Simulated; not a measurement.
# O3CrCe, r2SCAN: a self-consistent calculation at fixed positions

Program: an electronic-structure code (development build), plane waves with its own PAW datasets. The cell matches entry 4124862 of the Crystallography Open Database, at 1.009 times its volume per atom.

## Input

Lengths are in Å, energies in eV and positions fractional. Keys for the starting density, mixing and convergence are left out.

```yaml
crystal:
  lattice:
    - [3.90118528, 0.0, 0.0]
    - [0.0, 3.90118528, 0.0]
    - [0.0, 0.0, 3.90118528]
  atoms:
    - { symbol: O, position: [0.5, 0.5, 0.0] }
    - { symbol: O, position: [0.0, 0.5, 0.5] }
    - { symbol: O, position: [0.5, 0.0, 0.5] }
    - { symbol: Cr, position: [0.5, 0.5, 0.5] }
    - { symbol: Ce, position: [0.0, 0.0, 0.0] }
kpoints:
  mp_grid: { grid: [5, 5, 5], shift: [0.0, 0.0, 0.0] }
magnetization:
  spin_polarized: true
scf:
  occupations: { method: fermi_dirac, width: 0.0921 }
hamiltonian:
  pseudopotentials: { kind: paw }
  xc: r2scan
basis:
  ecutwfc: 500
```

## Result

- Free energy: -11685.5960 eV per cell, -2337.1192 eV per atom (its zero depends on the PAW datasets)
- Energy extrapolated to zero smearing: -11685.5929 eV per cell
- Valence electrons: 44
- k-points at the start of the run: 63 (the crystal's symmetry wasn't imposed)
- Spin: collinear
- Total spin moment of the cell: about 4.0 μB

Electrons near each atom are the smooth valence density's integral over a sphere (radii in Å: O 0.95, Cr 1.40, Ce 1.40). The spheres may overlap, only waves up to 11 Å⁻¹ are summed, and the values aren't ionic charges. The spin moments are the program's own, from other spheres that don't overlap.

| Atom | Electrons | Spin moment, μB |
|---|---|---|
| O 1 | 5.76 | 0.03 |
| O 2 | 5.76 | 0.03 |
| O 3 | 5.76 | 0.03 |
| Cr 4 | 14.41 | 2.32 |
| Ce 5 | 9.15 | 1.02 |

Long-wave Fourier components of the smooth valence density, as the integral over the cell of the density times exp(-iG·r), in electrons:

| h k l | d, Å | Re | Im |
|---|---|---|---|
| 0 0 1 | 3.901 | -9.35 | 0.00 |
| 0 1 0 | 3.901 | -9.35 | 0.00 |
| 1 0 0 | 3.901 | -9.35 | 0.00 |
| 0 1 1 | 2.759 | 8.42 | 0.00 |
| 0 1 -1 | 2.759 | 8.43 | 0.00 |
| 1 0 1 | 2.759 | 8.42 | 0.00 |
| 1 0 -1 | 2.759 | 8.43 | 0.00 |
| 1 1 0 | 2.759 | 8.42 | 0.00 |
| 1 -1 0 | 2.759 | 8.43 | 0.00 |
| 1 1 1 | 2.252 | 5.63 | 0.00 |
| 1 1 -1 | 2.252 | 5.60 | 0.00 |
| 1 -1 1 | 2.252 | 5.60 | 0.00 |
| 1 -1 -1 | 2.252 | 5.60 | 0.00 |
| 0 0 2 | 1.951 | 16.6 | 0.00 |

This state isn't known to be the ground state. An open f shell has many self-consistent states, and a run often ends in a higher one.
